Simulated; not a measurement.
# Zn4Tb2, PBE: a self-consistent calculation at fixed positions

Program: an electronic-structure code (development build), plane waves with its own PAW datasets. The cell matches entry 1527285 of the Crystallography Open Database, at 1.018 times its volume per atom.

## Input

Lengths are in Å, energies in eV and positions fractional. Keys for the starting density, mixing and convergence are left out.

```yaml
crystal:
  lattice:
    - [-2.25392785, 3.58234192, 3.81070238]
    - [2.25392785, -3.58234192, 3.81070238]
    - [2.25392785, 3.58234192, -3.81070238]
  atoms:
    - { symbol: Zn, position: [0.197, 0.154, 0.043], spin: 0.0 }
    - { symbol: Zn, position: [0.611, 0.154, 0.457], spin: 0.0 }
    - { symbol: Zn, position: [0.803, 0.846, 0.957], spin: 0.0 }
    - { symbol: Zn, position: [0.389, 0.846, 0.543], spin: 0.0 }
    - { symbol: Tb, position: [0.791, 0.541, 0.25], spin: 6.0 }
    - { symbol: Tb, position: [0.209, 0.459, 0.75], spin: 6.0 }
kpoints:
  mp_grid: { grid: [4, 5, 5], shift: [0.0, 0.0, 0.0] }
magnetization:
  spin_polarized: true
scf:
  occupations: { method: tetrahedron }
hamiltonian:
  pseudopotentials: { kind: paw }
  xc: pbe
basis:
  ecutwfc: 420
```

## Result

- Free energy: -33165.6194 eV per cell, -5527.6032 eV per atom (its zero depends on the PAW datasets)
- Valence electrons: 86
- k-points at the start of the run: 51 (the crystal's symmetry wasn't imposed)
- Spin: collinear
- Total spin moment of the cell: about 12.2 μB

Electrons near each atom are the smooth valence density's integral over a sphere (radii in Å: Zn 1.40, Tb 1.40). The spheres may overlap, only waves up to 11 Å⁻¹ are summed, and the values aren't ionic charges. The spin moments are the program's own, from other spheres that don't overlap.

| Atom | Electrons | Spin moment, μB |
|---|---|---|
| Zn 1 | 11.35 | 0.00 |
| Zn 2 | 11.35 | 0.01 |
| Zn 3 | 11.35 | 0.01 |
| Zn 4 | 11.35 | 0.00 |
| Tb 5 | 16.72 | 5.88 |
| Tb 6 | 16.72 | 5.88 |

Long-wave Fourier components of the smooth valence density, as its integral over the cell times exp(-iG·r), in electrons:

| h k l | d, Å | Re | Im |
|---|---|---|---|
| 0 1 -1 | 5.220 | 1.32 | 0.00 |
| 1 0 0 | 5.220 | -1.33 | 0.00 |
| 0 1 0 | 3.880 | -4.65 | 0.00 |
| 1 0 -1 | 3.880 | -4.65 | 0.00 |
| 1 1 -1 | 3.811 | 10.0 | 0.00 |
| 1 -1 1 | 3.582 | 5.79 | 0.00 |
| 0 2 -1 | 2.696 | 18.2 | 0.00 |
| 1 1 0 | 2.696 | -18.2 | 0.00 |
| 1 1 -2 | 2.696 | 18.2 | 0.00 |
| 2 0 -1 | 2.696 | -18.2 | 0.00 |
| 0 1 -2 | 2.632 | 35.1 | 0.00 |
| 1 0 1 | 2.632 | 35.1 | 0.00 |
| 1 -2 1 | 2.632 | 35.1 | 0.00 |
| 2 -1 0 | 2.632 | 35.1 | 0.00 |

This state isn't known to be the ground state. An open f shell has many self-consistent states, and a run often ends in a higher one.
